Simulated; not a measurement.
# Na2Ge2Au2, PBE: a self-consistent calculation at fixed positions

Program: an electronic-structure code (development build), plane waves with its own PAW datasets. The cell matches entry 1510167 of the Crystallography Open Database, at 0.971 times its volume per atom.

## Input

Lengths are in Å, energies in eV and positions fractional. Keys for the starting density, mixing and convergence are left out.

```yaml
crystal:
  lattice:
    - [-2.189535, 3.583866, 3.728944]
    - [4.379071, 0.0, 0.0]
    - [2.189535, 3.583866, -3.728944]
  atoms:
    - { symbol: Na, position: [0.5913, 0.5913, 0.4087] }
    - { symbol: Na, position: [0.2201, 0.7201, 0.7799] }
    - { symbol: Ge, position: [0.64643, 0.32323, 0.99997] }
    - { symbol: Ge, position: [3.0e-05, 0.32323, 0.35357] }
    - { symbol: Au, position: [0.2028, 0.0, 0.2028] }
    - { symbol: Au, position: [0.7972, 0.0, 0.7972] }
kpoints:
  mp_grid: { grid: [4, 5, 4], shift: [0.0, 0.5, 0.0] }
magnetization:
  spin_polarized: false
scf:
  occupations: { method: fermi_dirac, width: 0.0589 }
  lower_state_search: "off"
hamiltonian:
  pseudopotentials: { kind: paw }
  xc: pbe
basis:
  ecutwfc: 420
```

## Result

- Free energy: -37863.2237 eV per cell, -6310.5373 eV per atom (its zero depends on the PAW datasets)
- Energy extrapolated to zero smearing: -37863.2163 eV per cell
- Valence electrons: 84
- k-points at the start of the run: 27
- Spin: not polarised

Electrons near each atom are the smooth valence density's integral over a sphere (radii in Å: Na 1.40, Ge 1.40, Au 1.40). The spheres may overlap, only waves up to 11 Å⁻¹ are summed, and the values aren't ionic charges.

| Atom | Electrons |
|---|---|
| Na 1 | 8.38 |
| Na 2 | 8.38 |
| Ge 3 | 13.05 |
| Ge 4 | 13.05 |
| Au 5 | 17.96 |
| Au 6 | 17.96 |

Long-wave Fourier components of the smooth valence density, as its integral over the cell times exp(-iG·r), in electrons:

| h k l | d, Å | Re | Im |
|---|---|---|---|
| 0 0 1 | 5.168 | 8.96 | -6.16 |
| 1 0 0 | 5.168 | 8.96 | 6.16 |
| 1 -1 -1 | 3.776 | 10.7 | -8.39 |
| 0 1 0 | 3.776 | 10.7 | -8.39 |
| 0 1 1 | 3.737 | -1.58 | 0.00 |
| 1 -1 0 | 3.737 | -1.58 | 0.00 |
| 1 0 -1 | 3.729 | 10.7 | 7.91 |
| 1 0 1 | 3.584 | -20.9 | 0.00 |
| 0 1 -1 | 2.640 | 19.2 | -9.72 |
| 1 1 0 | 2.640 | 19.2 | -9.72 |
| 1 -1 -2 | 2.640 | 19.2 | -9.72 |
| 2 -1 -1 | 2.640 | 19.2 | -9.72 |
| 0 1 2 | 2.599 | -18.4 | -19.1 |
| 1 1 1 | 2.599 | -18.4 | 19.1 |

This state isn't known to be the ground state.
